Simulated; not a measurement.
# Si4Fe2Pr4, PBE: a self-consistent calculation at fixed positions

Program: an electronic-structure code (development build), plane waves with its own PAW datasets. The cell is a known structure type with other elements put in, then strained and with its atoms displaced. It was generated, and needn't be a real material.

## Input

Lengths are in Å, energies in eV and positions fractional. Keys for the starting density, mixing and convergence are left out.

```yaml
crystal:
  lattice:
    - [0.00185, 4.402708, -0.098385]
    - [5.565002, -2.199, 0.099898]
    - [-0.559598, 2.409042, -9.215626]
  atoms:
    - { symbol: Si, position: [0.279527, 0.197719, 0.567493] }
    - { symbol: Si, position: [0.601219, 0.754819, 0.429148] }
    - { symbol: Fe, position: [0.321882, 0.919092, 0.338961] }
    - { symbol: Fe, position: [0.721863, 0.101293, 0.64244] }
    - { symbol: Pr, position: [0.949533, 0.64722, 0.661757] }
    - { symbol: Pr, position: [0.020634, 0.315836, 0.32204] }
    - { symbol: Pr, position: [0.170866, 0.254249, 0.897249] }
    - { symbol: Pr, position: [0.906692, 0.736773, 0.113596] }
    - { symbol: Si, position: [0.497017, 0.850825, 0.865855] }
    - { symbol: Si, position: [0.513519, 0.116057, 0.129876] }
kpoints:
  mp_grid: { grid: [5, 3, 2], shift: [0.5, 0.5, 0.0] }
magnetization:
  spin_polarized: true
scf:
  occupations: { method: fermi_dirac }
hamiltonian:
  pseudopotentials: { kind: paw }
  xc: pbe
basis:
  ecutwfc: 420
```

## Result

- Free energy: -39246.8627 eV per cell, -3924.6863 eV per atom (its zero depends on the PAW datasets)
- Energy extrapolated to zero smearing: -39246.4256 eV per cell
- Valence electrons: 100
- k-points at the start of the run: 16
- Spin: collinear
- Total spin moment of the cell: about 6.2 μB

Electrons near each atom are the smooth valence density's integral over a sphere (radii in Å: Si 1.40, Fe 1.40, Pr 1.40). The spheres may overlap, only waves up to 11 Å⁻¹ are summed, and the values aren't ionic charges. The spin moments are the program's own, from other spheres that don't overlap.

| Atom | Electrons | Spin moment, μB |
|---|---|---|
| Si 1 | 3.40 | 0.03 |
| Si 2 | 3.35 | 0.01 |
| Fe 3 | 15.82 | -1.61 |
| Fe 4 | 15.67 | -1.83 |
| Pr 5 | 10.45 | 2.07 |
| Pr 6 | 10.46 | 2.08 |
| Pr 7 | 10.44 | 2.19 |
| Pr 8 | 10.50 | 2.11 |
| Si 9 | 3.29 | -0.01 |
| Si 10 | 3.46 | -0.01 |

Long-wave Fourier components of the smooth valence density, as its integral over the cell times exp(-iG·r), in electrons:

| h k l | d, Å | Re | Im |
|---|---|---|---|
| 0 0 1 | 9.154 | -12.5 | -2.25 |
| 0 1 0 | 5.552 | 18.1 | -2.18 |
| 0 1 -1 | 4.902 | -17.4 | 3.71 |
| 0 1 1 | 4.606 | 1.03 | -1.43 |
| 0 0 2 | 4.577 | -12.1 | -2.21 |
| 1 -1 1 | 4.045 | 9.56 | 0.12 |
| 1 0 1 | 4.010 | -10.5 | -3.16 |
| 1 0 0 | 3.983 | 11.3 | -0.68 |
| 1 -1 0 | 3.931 | -14.4 | -0.27 |
| 0 1 -2 | 3.660 | -9.49 | -1.95 |
| 1 -1 2 | 3.506 | 3.05 | 2.93 |
| 1 0 2 | 3.426 | 28.8 | -6.16 |
| 0 1 2 | 3.416 | 1.92 | 0.67 |
| 1 0 -1 | 3.376 | 18.3 | -4.71 |

This state isn't known to be the ground state. An open f shell has many self-consistent states, and a run often ends in a higher one.
